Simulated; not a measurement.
# C4O8, a composed functional: a self-consistent calculation at fixed positions

Program: an electronic-structure code (development build), plane waves with its own PAW datasets. The cell matches entry 1010060 of the Crystallography Open Database, at 1.000 times its volume per atom.

## Input

Lengths are in Å, energies in eV and positions fractional. Keys for the starting density, mixing and convergence are left out.

```yaml
crystal:
  lattice:
    - [5.63, 0.0, 0.0]
    - [0.0, 5.63, 0.0]
    - [0.0, 0.0, 5.63]
  atoms:
    - { symbol: C, position: [0.0, 0.0, 0.0] }
    - { symbol: C, position: [0.5, 0.0, 0.5] }
    - { symbol: C, position: [0.5, 0.5, 0.0] }
    - { symbol: C, position: [0.0, 0.5, 0.5] }
    - { symbol: O, position: [0.108, 0.108, 0.108] }
    - { symbol: O, position: [0.392, 0.892, 0.608] }
    - { symbol: O, position: [0.608, 0.392, 0.892] }
    - { symbol: O, position: [0.892, 0.608, 0.392] }
    - { symbol: O, position: [0.892, 0.892, 0.892] }
    - { symbol: O, position: [0.608, 0.108, 0.392] }
    - { symbol: O, position: [0.392, 0.608, 0.108] }
    - { symbol: O, position: [0.108, 0.392, 0.608] }
kpoints:
  mp_grid: { grid: [3, 3, 3], shift: [0.5, 0.5, 0.5] }
magnetization:
  spin_polarized: false
scf:
  occupations: { method: fermi_dirac, width: 0.0275 }
  lower_state_search: "off"
hamiltonian:
  pseudopotentials: { kind: paw }
  xc:
    exchange: { pbe: { weight: 1.0, kappa: 1.245, mu: 0.203 } }
    correlation: pbesol
basis:
  ecutwfc: 420
```

## Result

- Free energy: -5545.3337 eV per cell, -462.1111 eV per atom (its zero depends on the PAW datasets)
- Energy extrapolated to zero smearing: -5545.3337 eV per cell
- Valence electrons: 64
- k-points at the start of the run: 4
- Spin: not polarised

Electrons near each atom are the smooth valence density's integral over a sphere (radii in Å: C 1.06, O 0.95). The spheres may overlap, only waves up to 11 Å⁻¹ are summed, and the values aren't ionic charges.

| Atom | Electrons |
|---|---|
| C 1 | 7.30 |
| C 2 | 7.30 |
| C 3 | 7.30 |
| C 4 | 7.30 |
| O 5 | 6.28 |
| O 6 | 6.28 |
| O 7 | 6.28 |
| O 8 | 6.28 |
| O 9 | 6.28 |
| O 10 | 6.28 |
| O 11 | 6.28 |
| O 12 | 6.28 |

Long-wave Fourier components of the smooth valence density, as its integral over the cell times exp(-iG·r), in electrons:

| h k l | d, Å | Re | Im |
|---|---|---|---|
| 1 1 1 | 3.251 | 26.4 | 0.00 |
| 1 1 -1 | 3.251 | 26.4 | 0.00 |
| 1 -1 1 | 3.251 | 26.4 | 0.00 |
| 1 -1 -1 | 3.251 | 26.4 | 0.00 |
| 0 0 2 | 2.815 | 15.0 | 0.00 |
| 0 2 0 | 2.815 | 15.0 | 0.00 |
| 2 0 0 | 2.815 | 15.0 | 0.00 |
| 0 2 1 | 2.518 | -19.4 | 0.00 |
| 0 2 -1 | 2.518 | 19.4 | 0.00 |
| 1 0 2 | 2.518 | -19.4 | 0.00 |
| 1 0 -2 | 2.518 | 19.4 | 0.00 |
| 2 1 0 | 2.518 | -19.4 | 0.00 |
| 2 -1 0 | 2.518 | 19.4 | 0.00 |
| 1 1 2 | 2.298 | -13.8 | 0.00 |

This state isn't known to be the ground state.
